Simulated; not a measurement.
# Mg6Tb2, PBE +U: a self-consistent calculation at fixed positions

Program: an electronic-structure code (development build), plane waves with its own PAW datasets. The cell matches entry 1532744 of the Crystallography Open Database, at 1.026 times its volume per atom.

## Input

Lengths are in Å, energies in eV and positions fractional. Keys for the starting density, mixing and convergence are left out.

```yaml
crystal:
  lattice:
    - [3.67958869, 3.67958869, 7.35917738]
    - [-3.67958869, 3.67958869, 0.0]
    - [3.67958869, 3.67958869, 0.0]
  atoms:
    - { symbol: Mg, position: [0.0, 0.5, 0.5] }
    - { symbol: Mg, position: [0.5, 0.0, 0.5] }
    - { symbol: Tb, position: [0.0, 0.0, 0.0], spin: 6.0 }
    - { symbol: Tb, position: [0.5, 0.5, 0.0], spin: -6.0 }
    - { symbol: Mg, position: [0.25, 0.0, 0.25] }
    - { symbol: Mg, position: [0.75, 0.5, 0.25] }
    - { symbol: Mg, position: [0.25, 0.5, 0.75] }
    - { symbol: Mg, position: [0.75, 0.0, 0.75] }
kpoints:
  mp_grid: { grid: [3, 4, 4], shift: [0.0, 0.5, 0.0] }
magnetization:
  spin_polarized: true
scf:
  occupations: { method: fermi_dirac }
hamiltonian:
  pseudopotentials: { kind: paw }
  xc: pbe
  hubbard:
    projectors: all-electron-ortho-atomic
    sites: [{ species: Tb, l: f, u_eff: 5.13 }]
basis:
  ecutwfc: 420
```

## Result

- Free energy: -31430.3360 eV per cell, -3928.7920 eV per atom (its zero depends on the PAW datasets)
- Energy extrapolated to zero smearing: -31430.2725 eV per cell
- Valence electrons: 98
- k-points at the start of the run: 14
- Spin: collinear
- Total spin moment of the cell: about 0.0 μB

Electrons near each atom are the smooth valence density's integral over a sphere (radii in Å: Mg 1.40, Tb 1.40). The spheres may overlap, only waves up to 11 Å⁻¹ are summed, and the values aren't ionic charges. The spin moments are the program's own, from other spheres that don't overlap.

| Atom | Electrons | Spin moment, μB |
|---|---|---|
| Mg 1 | 8.84 | 0.00 |
| Mg 2 | 8.84 | 0.00 |
| Tb 3 | 16.70 | 6.24 |
| Tb 4 | 16.70 | -6.24 |
| Mg 5 | 8.94 | 0.00 |
| Mg 6 | 8.94 | 0.00 |
| Mg 7 | 8.94 | 0.00 |
| Mg 8 | 8.94 | 0.00 |

Long-wave Fourier components of the smooth valence density, as its integral over the cell times exp(-iG·r), in electrons:

| h k l | d, Å | Re | Im |
|---|---|---|---|
| 0 0 1 | 4.249 | 12.2 | 0.00 |
| 1 1 0 | 4.249 | 12.1 | 0.00 |
| 1 -1 0 | 4.249 | 12.1 | 0.00 |
| 2 0 1 | 4.249 | 12.1 | 0.00 |
| 1 1 1 | 3.680 | 10.8 | 0.00 |
| 1 -1 1 | 3.680 | 10.8 | 0.00 |
| 2 0 0 | 3.680 | 10.8 | 0.00 |
| 0 2 0 | 2.602 | 59.9 | 0.00 |
| 1 1 -1 | 2.602 | 59.9 | 0.00 |
| 1 -1 -1 | 2.602 | 59.9 | 0.00 |
| 2 0 2 | 2.602 | 59.8 | 0.00 |
| 3 1 1 | 2.602 | 59.8 | 0.00 |
| 3 -1 1 | 2.602 | 59.8 | 0.00 |
| 0 2 1 | 2.219 | 5.16 | 0.00 |

This state isn't known to be the ground state. An open f shell has many self-consistent states, and a run often ends in a higher one.
